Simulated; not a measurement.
# YO6C3H3, a composed functional: a self-consistent calculation at fixed positions

Program: an electronic-structure code (development build), plane waves with its own PAW datasets. The cell is a known structure type with other elements put in, at an estimated volume. It was generated, and needn't be a real material.

## Input

Lengths are in Å, energies in eV and positions fractional. Keys for the starting density, mixing and convergence are left out.

```yaml
crystal:
  lattice:
    - [5.302445, 3.061372, 1.360528]
    - [-5.302445, 3.061372, 1.360528]
    - [0.0, -6.122735, 1.360528]
  atoms:
    - { symbol: "Y", position: [0.1538, 0.1538, 0.1538] }
    - { symbol: O, position: [0.7415, 0.4871, 0.7415] }
    - { symbol: O, position: [0.7415, 0.7415, 0.4871] }
    - { symbol: O, position: [0.4871, 0.7415, 0.7415] }
    - { symbol: O, position: [0.0354, 0.4407, 0.0354] }
    - { symbol: O, position: [0.0354, 0.0354, 0.4407] }
    - { symbol: O, position: [0.4407, 0.0354, 0.0354] }
    - { symbol: C, position: [0.7688, 0.3094, 0.7688] }
    - { symbol: C, position: [0.7688, 0.7688, 0.3094] }
    - { symbol: C, position: [0.3094, 0.7688, 0.7688] }
    - { symbol: H, position: [0.556, 0.045, 0.556] }
    - { symbol: H, position: [0.556, 0.556, 0.045] }
    - { symbol: H, position: [0.045, 0.556, 0.556] }
kpoints:
  mp_grid: { grid: [5, 5, 5], shift: [0.0, 0.0, 0.0] }
magnetization:
  spin_polarized: false
scf:
  occupations: { method: fermi_dirac }
  lower_state_search: "off"
hamiltonian:
  pseudopotentials: { kind: paw }
  xc: { exchange: { slater: 0.61, rpw86: 0.39 }, correlation: vwn5 }
basis:
  ecutwfc: 420
```

## Result

- Free energy: -8010.1378 eV per cell, -616.1644 eV per atom (its zero depends on the PAW datasets)
- Energy extrapolated to zero smearing: -8010.1378 eV per cell
- Valence electrons: 62
- k-points at the start of the run: 19
- Spin: not polarised

Electrons near each atom are the smooth valence density's integral over a sphere (radii in Å: Y 1.40, O 0.95, C 1.06, H 0.66). The spheres may overlap, only waves up to 11 Å⁻¹ are summed, and the values aren't ionic charges.

| Atom | Electrons |
|---|---|
| Y 1 | 8.58 |
| O 2 | 5.96 |
| O 3 | 5.96 |
| O 4 | 5.96 |
| O 5 | 6.00 |
| O 6 | 6.00 |
| O 7 | 6.00 |
| C 8 | 5.80 |
| C 9 | 5.80 |
| C 10 | 5.80 |
| H 11 | 1.02 |
| H 12 | 1.02 |
| H 13 | 1.02 |

Long-wave Fourier components of the smooth valence density, as its integral over the cell times exp(-iG·r), in electrons:

| h k l | d, Å | Re | Im |
|---|---|---|---|
| 0 1 -1 | 5.302 | 5.88 | 0.00 |
| 1 0 -1 | 5.302 | 5.88 | 0.00 |
| 1 -1 0 | 5.302 | 5.88 | 0.00 |
| 0 0 1 | 3.730 | 2.14 | 3.31 |
| 0 1 0 | 3.730 | 2.14 | 3.31 |
| 1 0 0 | 3.730 | 2.14 | 3.31 |
| 1 1 -2 | 3.061 | -8.35 | 1.83 |
| 1 -2 1 | 3.061 | -8.35 | 1.83 |
| 2 -1 -1 | 3.061 | -8.35 | -1.83 |
| 1 -1 1 | 3.051 | -12.2 | -11.7 |
| 1 -1 -1 | 3.051 | -12.2 | 11.7 |
| 1 1 -1 | 3.051 | -12.2 | -11.7 |
| 0 2 -2 | 2.651 | 14.5 | 0.00 |
| 2 0 -2 | 2.651 | 14.5 | 0.00 |

This state isn't known to be the ground state.
